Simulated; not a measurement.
# Na2B2F8, r2SCAN: a self-consistent calculation at fixed positions

Program: an electronic-structure code (development build), plane waves with its own PAW datasets. The cell is strained, with displaced atoms. It was generated, and needn't be a real material.

## Input

Lengths are in Å, energies in eV and positions fractional. Keys for the starting density, mixing and convergence are left out.

```yaml
crystal:
  lattice:
    - [3.331124, 3.093442, -0.008043]
    - [3.416127, -3.186248, -0.007458]
    - [0.015399, 0.000634, -6.668316]
  atoms:
    - { symbol: Na, position: [0.63993, 0.365346, 0.747144] }
    - { symbol: Na, position: [0.336257, 0.660673, 0.256681] }
    - { symbol: B, position: [0.145345, 0.849317, 0.743782] }
    - { symbol: B, position: [0.828392, 0.161193, 0.249053] }
    - { symbol: F, position: [0.313961, 0.711045, 0.917713] }
    - { symbol: F, position: [0.715208, 0.301785, 0.399483] }
    - { symbol: F, position: [0.727149, 0.296374, 0.098497] }
    - { symbol: F, position: [0.294045, 0.722905, 0.604745] }
    - { symbol: F, position: [0.195215, 0.130167, 0.74432] }
    - { symbol: F, position: [0.809891, 0.870119, 0.244035] }
    - { symbol: F, position: [0.137005, 0.178771, 0.23752] }
    - { symbol: F, position: [0.877032, 0.782923, 0.756015] }
kpoints:
  mp_grid: { grid: [4, 4, 3], shift: [0.0, 0.0, 0.0] }
magnetization:
  spin_polarized: false
scf:
  occupations: { method: fermi_dirac, width: 0.0345 }
  lower_state_search: "off"
hamiltonian:
  pseudopotentials: { kind: paw }
  xc: r2scan
basis:
  ecutwfc: 500
```

## Result

- Free energy: -9781.3008 eV per cell, -815.1084 eV per atom (its zero depends on the PAW datasets)
- Energy extrapolated to zero smearing: -9781.3008 eV per cell
- Valence electrons: 80
- k-points at the start of the run: 26
- Spin: not polarised

Electrons near each atom are the smooth valence density's integral over a sphere (radii in Å: Na 1.40, B 1.15, F 0.96). The spheres may overlap, only waves up to 11 Å⁻¹ are summed, and the values aren't ionic charges.

| Atom | Electrons |
|---|---|
| Na 1 | 8.26 |
| Na 2 | 8.25 |
| B 3 | 7.40 |
| B 4 | 7.73 |
| F 5 | 6.84 |
| F 6 | 6.97 |
| F 7 | 7.00 |
| F 8 | 7.00 |
| F 9 | 6.91 |
| F 10 | 6.90 |
| F 11 | 6.88 |
| F 12 | 6.96 |

Long-wave Fourier components of the smooth valence density, as its integral over the cell times exp(-iG·r), in electrons:

| h k l | d, Å | Re | Im |
|---|---|---|---|
| 0 0 1 | 6.668 | 0.91 | -0.48 |
| 0 1 0 | 4.659 | -0.79 | 1.51 |
| 1 0 0 | 4.534 | -0.18 | -0.53 |
| 0 1 1 | 3.825 | -6.74 | -1.25 |
| 0 1 -1 | 3.814 | 7.00 | 1.73 |
| 1 0 1 | 3.755 | 6.79 | -1.15 |
| 1 0 -1 | 3.744 | -6.23 | 1.67 |
| 1 1 0 | 3.373 | 28.9 | -3.35 |
| 0 0 2 | 3.334 | -31.2 | -1.67 |
| 1 -1 0 | 3.139 | -3.99 | -2.00 |
| 1 1 1 | 3.015 | 0.26 | -1.60 |
| 1 1 -1 | 3.004 | -0.82 | 0.92 |
| 1 -1 1 | 2.840 | 17.1 | 3.26 |
| 1 -1 -1 | 2.840 | -16.0 | -0.34 |

This state isn't known to be the ground state.
